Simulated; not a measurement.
# SnF2NH4, PBE: a self-consistent calculation at fixed positions

Program: an electronic-structure code (development build), plane waves with its own PAW datasets. The cell is a crystal's, with a point defect. It was generated, and needn't be a real material.

## Input

Lengths are in Å, energies in eV and positions fractional. Keys for the starting density, mixing and convergence are left out.

```yaml
crystal:
  lattice:
    - [0.020685, 3.258664, 0.011984]
    - [5.332425, -1.59529, -0.024495]
    - [1.380989, -0.009207, -4.903781]
  atoms:
    - { symbol: Sn, position: [0.991938, 0.002876, 0.005128] }
    - { symbol: F, position: [0.878684, 0.770362, 0.748918] }
    - { symbol: F, position: [0.134065, 0.230593, 0.238661] }
    - { symbol: "N", position: [0.609842, 0.205115, 0.781648] }
    - { symbol: H, position: [0.614296, 0.225394, 0.549306] }
    - { symbol: H, position: [0.380111, 0.776496, 0.437667] }
    - { symbol: H, position: [0.711979, 0.417069, 0.784148] }
    - { symbol: H, position: [0.295147, 0.601274, 0.215718] }
kpoints:
  mp_grid: { grid: [6, 4, 4], shift: [0.5, 0.0, 0.5] }
magnetization:
  spin_polarized: false
scf:
  occupations: { method: cold, width: 0.0474 }
  lower_state_search: "off"
hamiltonian:
  pseudopotentials: { kind: paw }
  xc: pbe
basis:
  ecutwfc: 420
```

## Result

- Free energy: -8085.1865 eV per cell, -1010.6483 eV per atom (its zero depends on the PAW datasets)
- Energy extrapolated to zero smearing: -8085.1863 eV per cell
- Valence electrons: 37
- k-points at the start of the run: 48
- Spin: not polarised

Electrons near each atom are the smooth valence density's integral over a sphere (radii in Å: Sn 1.40, F 0.96, N 1.02, H 0.66). The spheres may overlap, only waves up to 11 Å⁻¹ are summed, and the values aren't ionic charges.

| Atom | Electrons |
|---|---|
| Sn 1 | 12.62 |
| F 2 | 6.68 |
| F 3 | 6.72 |
| N 4 | 5.16 |
| H 5 | 0.71 |
| H 6 | 0.44 |
| H 7 | 0.75 |
| H 8 | 0.44 |

Long-wave Fourier components of the smooth valence density, as its integral over the cell times exp(-iG·r), in electrons:

| h k l | d, Å | Re | Im |
|---|---|---|---|
| 0 1 0 | 5.137 | 12.9 | -4.21 |
| 0 0 1 | 4.899 | 11.0 | 3.83 |
| 0 1 1 | 4.161 | 2.78 | -0.63 |
| 0 1 -1 | 3.141 | 14.8 | -2.00 |
| 1 0 0 | 3.119 | 12.2 | 2.30 |
| 1 -1 0 | 3.093 | 13.0 | -1.73 |
| 1 -1 -1 | 2.728 | -1.28 | 3.32 |
| 1 0 1 | 2.727 | -2.80 | -1.77 |
| 0 2 1 | 2.585 | 5.54 | -3.18 |
| 0 2 0 | 2.569 | -5.80 | -1.85 |
| 1 0 -1 | 2.545 | 17.3 | 2.62 |
| 1 -1 1 | 2.516 | 15.8 | -2.40 |
| 0 1 2 | 2.493 | 5.70 | 2.03 |
| 0 0 2 | 2.449 | -5.69 | 0.01 |

This state isn't known to be the ground state.
